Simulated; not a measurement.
# ScNi4Sn, a composed functional: a self-consistent calculation at fixed positions

Program: an electronic-structure code (development build), plane waves with its own PAW datasets. The cell is strained, with displaced atoms. It was generated, and needn't be a real material.

## Input

Lengths are in Å, energies in eV and positions fractional. Keys for the starting density, mixing and convergence are left out.

```yaml
crystal:
  lattice:
    - [0.00371, 3.613755, 3.553659]
    - [3.506719, -0.012026, 3.569396]
    - [3.503122, 3.625895, -0.008429]
  atoms:
    - { symbol: Sc, position: [0.99253, 0.038542, 0.996203] }
    - { symbol: Ni, position: [0.5756, 0.680728, 0.66757] }
    - { symbol: Ni, position: [0.114985, 0.593481, 0.642041] }
    - { symbol: Ni, position: [0.625589, 0.594844, 0.095219] }
    - { symbol: Ni, position: [0.699994, 0.088194, 0.619647] }
    - { symbol: Sn, position: [0.256253, 0.223539, 0.26533] }
kpoints:
  mp_grid: { grid: [5, 4, 5], shift: [0.5, 0.5, 0.0] }
magnetization:
  spin_polarized: false
scf:
  occupations: { method: fermi_dirac }
  lower_state_search: "off"
hamiltonian:
  pseudopotentials: { kind: paw }
  xc: { exchange: r2scan, correlation: pbesol }
basis:
  ecutwfc: 500
```

## Result

- Free energy: -31591.3073 eV per cell, -5265.2179 eV per atom (its zero depends on the PAW datasets)
- Energy extrapolated to zero smearing: -31591.2122 eV per cell
- Valence electrons: 97
- k-points at the start of the run: 50
- Spin: not polarised

Electrons near each atom are the smooth valence density's integral over a sphere (radii in Å: Sc 1.40, Ni 1.38, Sn 1.40). The spheres may overlap, only waves up to 11 Å⁻¹ are summed, and the values aren't ionic charges.

| Atom | Electrons |
|---|---|
| Sc 1 | 9.59 |
| Ni 2 | 17.89 |
| Ni 3 | 17.73 |
| Ni 4 | 17.89 |
| Ni 5 | 17.76 |
| Sn 6 | 12.27 |

Long-wave Fourier components of the smooth valence density, as its integral over the cell times exp(-iG·r), in electrons:

| h k l | d, Å | Re | Im |
|---|---|---|---|
| 0 1 0 | 4.127 | -9.64 | 11.1 |
| 0 0 1 | 4.121 | -8.93 | 17.3 |
| 1 1 1 | 4.109 | -7.03 | -19.1 |
| 1 0 0 | 4.103 | -10.3 | 12.7 |
| 1 0 1 | 3.626 | -9.79 | 2.95 |
| 1 1 0 | 3.566 | -0.37 | -3.27 |
| 0 1 1 | 3.503 | -18.7 | -0.97 |
| 0 1 -1 | 2.551 | 11.6 | 0.62 |
| 2 1 1 | 2.534 | 8.92 | -6.79 |
| 1 1 2 | 2.519 | 15.8 | -2.63 |
| 1 -1 0 | 2.519 | 12.0 | 15.1 |
| 1 2 1 | 2.502 | 11.4 | 17.3 |
| 1 0 -1 | 2.496 | 8.89 | 1.52 |
| 1 -1 1 | 2.180 | 7.19 | -28.6 |

This state isn't known to be the ground state.
